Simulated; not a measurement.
# Tm4Hg4, PBE: a self-consistent calculation at fixed positions

Program: an electronic-structure code (development build), plane waves with its own PAW datasets. The cell is strained, with displaced atoms. It was generated, and needn't be a real material.

## Input

Lengths are in Å, energies in eV and positions fractional. Keys for the starting density, mixing and convergence are left out.

```yaml
crystal:
  lattice:
    - [3.70002, -0.006435, -3.63677]
    - [-0.024478, 7.271954, -0.011609]
    - [3.71621, -0.018044, 3.65296]
  atoms:
    - { symbol: Tm, position: [0.073242, 0.268722, 0.548282] }
    - { symbol: Tm, position: [0.982119, 0.77455, 0.484238] }
    - { symbol: Tm, position: [0.512699, 0.228336, 0.016747] }
    - { symbol: Tm, position: [0.463601, 0.75175, 0.012355] }
    - { symbol: Hg, position: [0.993052, 0.024764, 0.964254] }
    - { symbol: Hg, position: [0.003926, 0.506517, 0.002445] }
    - { symbol: Hg, position: [0.437441, 0.998692, 0.540413] }
    - { symbol: Hg, position: [0.479826, 0.486696, 0.440777] }
kpoints:
  mp_grid: { grid: [4, 3, 4], shift: [0.5, 0.5, 0.5] }
magnetization:
  spin_polarized: false
scf:
  occupations: { method: fermi_dirac }
  lower_state_search: "off"
hamiltonian:
  pseudopotentials: { kind: paw }
  xc: pbe
basis:
  ecutwfc: 420
```

## Result

- Free energy: -106902.4640 eV per cell, -13362.8080 eV per atom (its zero depends on the PAW datasets)
- Energy extrapolated to zero smearing: -106901.7379 eV per cell
- Valence electrons: 172
- k-points at the start of the run: 24
- Spin: not polarised

Electrons near each atom are the smooth valence density's integral over a sphere (radii in Å: Tm 1.40, Hg 1.40). The spheres may overlap, only waves up to 11 Å⁻¹ are summed, and the values aren't ionic charges.

| Atom | Electrons |
|---|---|
| Tm 1 | 21.05 |
| Tm 2 | 20.90 |
| Tm 3 | 20.92 |
| Tm 4 | 20.89 |
| Hg 5 | 18.74 |
| Hg 6 | 18.68 |
| Hg 7 | 18.78 |
| Hg 8 | 18.73 |

Long-wave Fourier components of the smooth valence density, as the integral over the cell of the density times exp(-iG·r), in electrons:

| h k l | d, Å | Re | Im |
|---|---|---|---|
| 0 1 0 | 7.272 | 3.73 | -3.41 |
| 0 0 1 | 5.210 | 2.11 | 1.96 |
| 1 0 0 | 5.187 | -0.21 | -17.8 |
| 0 1 -1 | 4.249 | -6.12 | -13.1 |
| 1 -1 0 | 4.228 | 3.56 | -2.87 |
| 0 1 1 | 4.221 | 7.63 | 11.0 |
| 1 1 0 | 4.218 | -5.55 | -0.13 |
| 1 0 1 | 3.708 | -8.68 | 21.4 |
| 1 0 -1 | 3.645 | -14.6 | -0.74 |
| 0 2 0 | 3.636 | -11.1 | 2.08 |
| 1 -1 1 | 3.312 | -24.1 | 4.74 |
| 1 1 1 | 3.295 | 18.9 | -8.70 |
| 1 1 -1 | 3.263 | 0.97 | 6.61 |
| 1 -1 -1 | 3.254 | -12.3 | 10.6 |

This state isn't known to be the ground state. Spin polarisation was switched off, and a magnetic state may lie much lower.
